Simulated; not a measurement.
# Au2, PBE0: a self-consistent calculation at fixed positions

Program: an electronic-structure code (development build), plane waves with its own PAW datasets. The cell is a known structure type with other elements put in, then strained and with its atoms displaced. It was generated, and needn't be a real material.

## Input

Lengths are in Å, energies in eV and positions fractional. Keys for the starting density, mixing and convergence are left out.

```yaml
crystal:
  lattice:
    - [2.858019, 0.035532, -0.019587]
    - [-1.398238, 2.580657, 0.001996]
    - [-0.03132, -0.014396, 4.636021]
  atoms:
    - { symbol: Au, position: [0.322882, 0.676314, 0.218814] }
    - { symbol: Au, position: [0.662818, 0.386598, 0.770433] }
kpoints:
  mp_grid: { grid: [4, 4, 2], shift: [0, 0, 0] }
magnetization:
  spin_polarized: false
scf:
  occupations: { method: fermi_dirac }
hamiltonian:
  pseudopotentials: { kind: paw }
  xc: pbe0
basis:
  ecutwfc: 420
```

## Result

The hybrid ran on the mesh above. Its free energy and density were then corrected to a 7×7×4 mesh, by adding the change that a PBE run showed between the two meshes.

- Free energy: -26298.4520 eV per cell, -13149.2260 eV per atom (its zero depends on the PAW datasets)
- Valence electrons: 38
- k-points at the start of the run: 20
- Spin: not polarised

Electrons near each atom are the smooth valence density's integral over a sphere (radii in Å: Au 1.40). The spheres may overlap, only waves up to 11 Å⁻¹ are summed, and the values aren't ionic charges.

| Atom | Electrons |
|---|---|
| Au 1 | 17.95 |
| Au 2 | 17.95 |

Long-wave Fourier components of the smooth valence density, as its integral over the cell times exp(-iG·r), in electrons:

| h k l | d, Å | Re | Im |
|---|---|---|---|
| 0 0 1 | 4.636 | 4.95 | 0.17 |
| 0 1 0 | 2.598 | -12.2 | 2.45 |
| 1 0 0 | 2.530 | -9.47 | -0.43 |
| 1 -1 0 | 2.478 | -7.39 | -1.83 |
| 0 0 2 | 2.318 | -16.7 | -1.13 |
| 0 1 -1 | 2.272 | -14.7 | 3.47 |
| 0 1 1 | 2.261 | 11.4 | -1.89 |
| 1 0 -1 | 2.235 | 13.2 | 0.15 |
| 1 0 1 | 2.207 | -15.5 | -1.23 |
| 1 -1 -1 | 2.194 | -15.6 | -3.29 |
| 1 -1 1 | 2.178 | 13.1 | 3.72 |
| 0 1 -2 | 1.734 | 3.43 | -0.93 |
| 0 1 2 | 1.724 | 8.85 | -1.16 |
| 1 0 -2 | 1.722 | 7.85 | -0.18 |

This state isn't known to be the ground state.
